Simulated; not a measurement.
# Rh2SrPd2, r2SCAN with spin-orbit coupling: a self-consistent calculation at fixed positions

Program: an electronic-structure code (development build), plane waves with its own PAW datasets. The cell is a known structure type with other elements put in, at an estimated volume. It was generated, and needn't be a real material.

## Input

Lengths are in Å, energies in eV and positions fractional. Keys for the starting density, mixing and convergence are left out.

```yaml
crystal:
  lattice:
    - [0.0, 4.315298, 0.0]
    - [4.315298, 0.0, 0.0]
    - [2.157649, 2.157649, -4.94407]
  atoms:
    - { symbol: Rh, position: [0.375, 0.375, 0.25], spin: 1, spin_axis: [0.37138, 0.37138, -0.85098] }
    - { symbol: Rh, position: [0.625, 0.625, 0.75], spin: 1, spin_axis: [0.37138, 0.37138, -0.85098] }
    - { symbol: Sr, position: [0.0, 0.0, 0.0] }
    - { symbol: Pd, position: [0.75, 0.25, 0.5], spin: 1, spin_axis: [0.37138, 0.37138, -0.85098] }
    - { symbol: Pd, position: [0.25, 0.75, 0.5], spin: 1, spin_axis: [0.37138, 0.37138, -0.85098] }
kpoints:
  mp_grid: { grid: [5, 5, 4], shift: [0.5, 0.5, 0.0] }
magnetization:
  noncollinear: true
  spin_orbit: true
scf:
  occupations: { method: fermi_dirac }
hamiltonian:
  pseudopotentials: { kind: paw_fr }
  xc: r2scan
basis:
  ecutwfc: 500
```

## Result

- Free energy: -30324.4351 eV per cell, -6064.8870 eV per atom (its zero depends on the PAW datasets)
- Energy extrapolated to zero smearing: -30324.3504 eV per cell
- Valence electrons: 80
- k-points at the start of the run: 33
- Spin: spinor wavefunctions, with every site's spin moment under 0.01 μB

Electrons near each atom are the smooth valence density's integral over a sphere (radii in Å: Rh 1.40, Sr 1.40, Pd 1.40). The spheres may overlap, only waves up to 11 Å⁻¹ are summed, and the values aren't ionic charges.

| Atom | Electrons |
|---|---|
| Rh 1 | 16.48 |
| Rh 2 | 16.48 |
| Sr 3 | 8.07 |
| Pd 4 | 17.56 |
| Pd 5 | 17.56 |

Long-wave Fourier components of the smooth valence density, as its integral over the cell times exp(-iG·r), in electrons:

| h k l | d, Å | Re | Im |
|---|---|---|---|
| 0 0 1 | 4.944 | -23.2 | 0.00 |
| 0 1 0 | 3.955 | -12.2 | 0.00 |
| 0 1 1 | 3.955 | -12.2 | 0.00 |
| 1 0 0 | 3.955 | -12.2 | 0.00 |
| 1 0 1 | 3.955 | -12.2 | 0.00 |
| 1 1 1 | 3.051 | 2.79 | 0.00 |
| 1 -1 0 | 3.051 | 2.79 | 0.00 |
| 0 1 2 | 2.619 | 17.2 | 0.00 |
| 0 1 -1 | 2.619 | 17.2 | 0.00 |
| 1 0 2 | 2.619 | 17.2 | 0.00 |
| 1 0 -1 | 2.619 | 17.2 | 0.00 |
| 1 1 0 | 2.597 | 24.3 | 0.00 |
| 1 1 2 | 2.597 | 24.3 | 0.00 |
| 1 -1 1 | 2.597 | 24.3 | 0.00 |

This state isn't known to be the ground state.
